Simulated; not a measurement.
# PdCl4Tl2MgCGeAu, a composed functional: a self-consistent calculation at fixed positions

Program: an electronic-structure code (development build), plane waves with its own PAW datasets. The cell is a stack of two films. It was generated, and needn't be a real material.

## Input

Lengths are in Å, energies in eV and positions fractional. Keys for the starting density, mixing and convergence are left out.

```yaml
crystal:
  lattice:
    - [6.476788, 0.025462, -0.003753]
    - [-0.016496, -4.213251, 0.079369]
    - [-0.006131, -0.20013, 10.748118]
  atoms:
    - { symbol: Pd, position: [0.60734, 0.23051, 0.257852] }
    - { symbol: Cl, position: [0.857184, 0.24651, 0.421577] }
    - { symbol: Cl, position: [0.404392, 0.215276, 0.423536] }
    - { symbol: Cl, position: [0.39428, 0.227717, 0.109872] }
    - { symbol: Cl, position: [0.836398, 0.245073, 0.100216] }
    - { symbol: Tl, position: [0.613233, 0.755084, 0.622281] }
    - { symbol: Tl, position: [0.119243, 0.736551, 0.258688] }
    - { symbol: Mg, position: [0.677783, 0.973782, 0.852642] }
    - { symbol: C, position: [0.947023, 0.465117, 0.862849] }
    - { symbol: Ge, position: [0.182036, 0.989282, 0.853836] }
    - { symbol: Au, position: [0.436075, 0.484645, 0.848079] }
kpoints:
  mp_grid: { grid: [3, 4, 2], shift: [0.5, 0.0, 0.0] }
magnetization:
  spin_polarized: false
scf:
  occupations: { method: cold, width: 0.0122 }
  lower_state_search: "off"
hamiltonian:
  pseudopotentials: { kind: paw }
  xc: { exchange: { rpw86: 0.61, pbe: 0.39 }, correlation: pbe }
total_charge: -2
basis:
  ecutwfc: 420
```

## Result

- Free energy: -54026.1479 eV per cell, -4911.4680 eV per atom (its zero depends on the PAW datasets)
- Energy extrapolated to zero smearing: -54026.1477 eV per cell
- Valence electrons: 121
- k-points at the start of the run: 14
- Spin: not polarised

Electrons near each atom are the smooth valence density's integral over a sphere (radii in Å: Pd 1.40, Cl 1.28, Tl 1.40, Mg 1.40, C 1.06, Ge 1.40, Au 1.40). The spheres may overlap, only waves up to 11 Å⁻¹ are summed, and the values aren't ionic charges.

| Atom | Electrons |
|---|---|
| Pd 1 | 17.83 |
| Cl 2 | 6.28 |
| Cl 3 | 6.37 |
| Cl 4 | 6.46 |
| Cl 5 | 6.32 |
| Tl 6 | 11.29 |
| Tl 7 | 11.18 |
| Mg 8 | 9.03 |
| C 9 | 3.17 |
| Ge 10 | 12.70 |
| Au 11 | 18.00 |

Long-wave Fourier components of the smooth valence density, as its integral over the cell times exp(-iG·r), in electrons:

| h k l | d, Å | Re | Im |
|---|---|---|---|
| 0 0 1 | 10.742 | 15.4 | 0.91 |
| 1 0 0 | 6.477 | -26.7 | 3.71 |
| 1 0 -1 | 5.549 | -6.02 | -1.77 |
| 1 0 1 | 5.544 | 6.20 | -18.0 |
| 0 0 2 | 5.371 | -27.7 | 29.5 |
| 0 1 0 | 4.211 | 4.72 | -15.6 |
| 1 0 -2 | 4.136 | -5.66 | 2.82 |
| 1 0 2 | 4.133 | 20.6 | -0.52 |
| 0 1 1 | 3.971 | -20.7 | -5.87 |
| 0 1 -1 | 3.872 | 21.6 | -4.45 |
| 0 0 3 | 3.581 | -27.9 | 22.0 |
| 1 -1 0 | 3.543 | -1.75 | -9.69 |
| 1 1 0 | 3.518 | 17.1 | 14.4 |
| 1 -1 -1 | 3.397 | 24.5 | -32.0 |

This state isn't known to be the ground state.
